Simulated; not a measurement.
# CH4, r2SCAN: a self-consistent calculation at fixed positions

Program: an electronic-structure code (development build), plane waves with its own PAW datasets. The system is an isolated atom, molecule or cluster in a periodic box.

## Input

Lengths are in Å, energies in eV and positions fractional. Keys for the starting density, mixing and convergence are left out.

```yaml
crystal:
  lattice:
    - [13.447625, 0.0, 0.0]
    - [0.0, 13.693024, 0.0]
    - [0.0, 0.0, 13.520922]
  atoms:
    - { symbol: C, position: [0.481171499, 0.502786921, 0.483415734] }
    - { symbol: H, position: [0.478064972, 0.56357436, 0.441980688] }
    - { symbol: H, position: [0.555610264, 0.483087088, 0.50288429] }
    - { symbol: H, position: [0.452382116, 0.43642564, 0.447818145] }
    - { symbol: H, position: [0.444389736, 0.501823425, 0.558019312] }
kpoints:
  mp_grid: { grid: [1, 1, 1], shift: [0.0, 0.0, 0.0] }
magnetization:
  spin_polarized: false
scf:
  occupations: { method: gaussian, width: 0.014 }
  lower_state_search: "off"
hamiltonian:
  pseudopotentials: { kind: paw }
  xc: r2scan
basis:
  ecutwfc: 500
```

## Result

- Free energy: -316.4152 eV per cell, -63.2830 eV per atom (its zero depends on the PAW datasets)
- Energy extrapolated to zero smearing: -316.4152 eV per cell
- Valence electrons: 8
- k-points at the start of the run: 1
- Spin: not polarised

Electrons near each atom are the smooth valence density's integral over a sphere (radii in Å: C 1.06, H 0.66). The spheres may overlap, only waves up to 11 Å⁻¹ are summed, and the values aren't ionic charges.

| Atom | Electrons |
|---|---|
| C 1 | 4.68 |
| H 2 | 0.98 |
| H 3 | 0.90 |
| H 4 | 0.87 |
| H 5 | 0.83 |

Long-wave Fourier components of the smooth valence density, as its integral over the cell times exp(-iG·r), in electrons:

| h k l | d, Å | Re | Im |
|---|---|---|---|
| 0 1 0 | 13.693 | -7.66 | -0.02 |
| 0 0 1 | 13.521 | -7.62 | -0.70 |
| 1 0 0 | 13.448 | -7.61 | -0.89 |
| 0 1 1 | 9.621 | 7.31 | 0.67 |
| 0 1 -1 | 9.621 | 7.29 | -0.62 |
| 1 1 0 | 9.595 | 7.28 | 0.84 |
| 1 -1 0 | 9.595 | 7.30 | 0.83 |
| 1 0 1 | 9.535 | 7.17 | 1.51 |
| 1 0 -1 | 9.535 | 7.32 | 0.14 |
| 1 1 1 | 7.825 | -6.89 | -1.40 |
| 1 1 -1 | 7.825 | -7.00 | -0.17 |
| 1 -1 1 | 7.825 | -6.89 | -1.41 |
| 1 -1 -1 | 7.825 | -7.03 | -0.12 |
| 0 2 0 | 6.846 | 6.75 | 0.03 |

This state isn't known to be the ground state.
